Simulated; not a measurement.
# NbCrF6, PBE +U: a self-consistent calculation at fixed positions

Program: an electronic-structure code (development build), plane waves with its own PAW datasets. The cell is strained, with displaced atoms. It was generated, and needn't be a real material.

## Input

Lengths are in Å, energies in eV and positions fractional. Keys for the starting density, mixing and convergence are left out.

```yaml
crystal:
  lattice:
    - [-0.059093, 5.543173, 0.180083]
    - [5.439421, -0.059093, 0.16849]
    - [2.561627, 2.604659, -4.223986]
  symmetry: { detect: false, time_reversal: true }
  atoms:
    - { symbol: Nb, position: [0.001125, 0.013828, 0.985001], spin: 1.0 }
    - { symbol: Cr, position: [0.483635, 0.511144, 0.01042], spin: 3.0 }
    - { symbol: F, position: [0.214311, 0.23558, 0.00304] }
    - { symbol: F, position: [0.277579, 0.751102, 0.980228] }
    - { symbol: F, position: [0.749212, 0.746749, 0.986344] }
    - { symbol: F, position: [0.748463, 0.238124, 0.002206] }
    - { symbol: F, position: [0.22536, 0.191453, 0.551306] }
    - { symbol: F, position: [0.782314, 0.769777, 0.458938] }
kpoints:
  mp_grid: { grid: [4, 4, 4], shift: [0.5, 0.0, 0.0] }
magnetization:
  spin_polarized: true
scf:
  occupations: { method: fermi_dirac }
  lower_state_search: standard
hamiltonian:
  pseudopotentials: { kind: paw }
  xc: pbe
  hubbard:
    projectors: atomic
    sites:
      - { species: Cr, l: d, u_eff: 3.92 }
      - { species: Nb, l: d, u_eff: 2.86 }
basis:
  ecutwfc: 420
```

## Result

- Free energy: -12778.5851 eV per cell, -1597.3231 eV per atom (its zero depends on the PAW datasets)
- Energy extrapolated to zero smearing: -12778.5831 eV per cell
- Valence electrons: 69
- k-points at the start of the run: 32
- Spin: collinear
- Total spin moment of the cell: about 3.0 μB

Electrons near each atom are the smooth valence density's integral over a sphere (radii in Å: Nb 1.40, Cr 1.40, F 0.96). The spheres may overlap, only waves up to 11 Å⁻¹ are summed, and the values aren't ionic charges. The spin moments are the program's own, from other spheres that don't overlap.

| Atom | Electrons | Spin moment, μB |
|---|---|---|
| Nb 1 | 12.42 | -0.34 |
| Cr 2 | 13.80 | 2.79 |
| F 3 | 6.88 | -0.01 |
| F 4 | 6.82 | 0.01 |
| F 5 | 6.81 | 0.00 |
| F 6 | 6.80 | -0.04 |
| F 7 | 6.75 | -0.02 |
| F 8 | 6.70 | 0.00 |

Long-wave Fourier components of the smooth valence density, as its integral over the cell times exp(-iG·r), in electrons:

| h k l | d, Å | Re | Im |
|---|---|---|---|
| 1 0 0 | 4.823 | 0.55 | -0.94 |
| 0 1 0 | 4.749 | 2.04 | 0.56 |
| 1 0 1 | 4.549 | -0.34 | 0.39 |
| 0 1 1 | 4.496 | -2.06 | 1.61 |
| 0 0 1 | 4.385 | 32.8 | 1.61 |
| 1 -1 0 | 3.924 | 30.9 | 2.86 |
| 1 1 1 | 3.830 | 31.2 | -1.94 |
| 1 1 0 | 3.019 | 6.32 | -3.71 |
| 1 -1 -1 | 2.927 | 4.98 | 5.43 |
| 1 -1 1 | 2.922 | 5.40 | 5.59 |
| 2 0 1 | 2.767 | 5.00 | -0.64 |
| 1 1 2 | 2.767 | 4.73 | -2.48 |
| 0 2 1 | 2.716 | 4.02 | -2.99 |
| 1 0 -1 | 2.657 | -7.27 | -1.73 |

This state isn't known to be the ground state.
